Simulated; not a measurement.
# F6Sn, PBE: a self-consistent calculation at fixed positions

Program: an electronic-structure code (development build), plane waves with its own PAW datasets. The cell is a crystal's, with a point defect. It was generated, and needn't be a real material.

## Input

Lengths are in Å, energies in eV and positions fractional. Keys for the starting density, mixing and convergence are left out.

```yaml
crystal:
  lattice:
    - [5.26479, 0.082617, 0.081963]
    - [-2.560846, 4.489221, -0.01647]
    - [-2.536257, 1.493831, 4.555628]
  atoms:
    - { symbol: F, position: [0.446339, 0.982122, 0.260025] }
    - { symbol: F, position: [0.009401, 0.192736, 0.214549] }
    - { symbol: F, position: [0.817964, 0.570457, 0.267099] }
    - { symbol: F, position: [0.56676, 0.016522, 0.768246] }
    - { symbol: F, position: [0.969407, 0.797603, 0.756779] }
    - { symbol: F, position: [0.164889, 0.404597, 0.741568] }
    - { symbol: Sn, position: [0.012282, 0.997099, 0.027804] }
kpoints:
  mp_grid: { grid: [4, 4, 4], shift: [0.0, 0.0, 0.5] }
magnetization:
  spin_polarized: false
scf:
  occupations: { method: fermi_dirac }
  lower_state_search: "off"
hamiltonian:
  pseudopotentials: { kind: paw }
  xc: pbe
basis:
  ecutwfc: 420
```

## Result

- Free energy: -10866.9118 eV per cell, -1552.4160 eV per atom (its zero depends on the PAW datasets)
- Energy extrapolated to zero smearing: -10866.6951 eV per cell
- Valence electrons: 56
- k-points at the start of the run: 32
- Spin: not polarised

Electrons near each atom are the smooth valence density's integral over a sphere (radii in Å: F 0.96, Sn 1.40). The spheres may overlap, only waves up to 11 Å⁻¹ are summed, and the values aren't ionic charges.

| Atom | Electrons |
|---|---|
| F 1 | 6.52 |
| F 2 | 6.77 |
| F 3 | 6.57 |
| F 4 | 6.48 |
| F 5 | 6.53 |
| F 6 | 6.56 |
| Sn 7 | 13.10 |

Long-wave Fourier components of the smooth valence density, as its integral over the cell times exp(-iG·r), in electrons:

| h k l | d, Å | Re | Im |
|---|---|---|---|
| 0 0 1 | 4.587 | 11.1 | -1.69 |
| 1 0 0 | 4.416 | 16.7 | 0.83 |
| 0 1 0 | 4.289 | 15.6 | -0.53 |
| 1 -1 -1 | 4.241 | 14.8 | 1.51 |
| 0 1 1 | 3.800 | 6.96 | -2.57 |
| 1 -1 0 | 3.797 | 3.64 | -0.14 |
| 1 0 -1 | 3.775 | 5.55 | 0.18 |
| 1 0 1 | 2.801 | 12.3 | -1.16 |
| 0 1 -1 | 2.726 | 12.2 | 0.32 |
| 1 -1 -2 | 2.703 | 8.26 | 4.03 |
| 1 1 0 | 2.655 | -7.90 | -1.10 |
| 2 -1 -1 | 2.631 | -2.64 | 0.17 |
| 1 -2 -1 | 2.584 | -7.29 | 1.68 |
| 1 -1 1 | 2.369 | 3.06 | 0.20 |

This state isn't known to be the ground state.
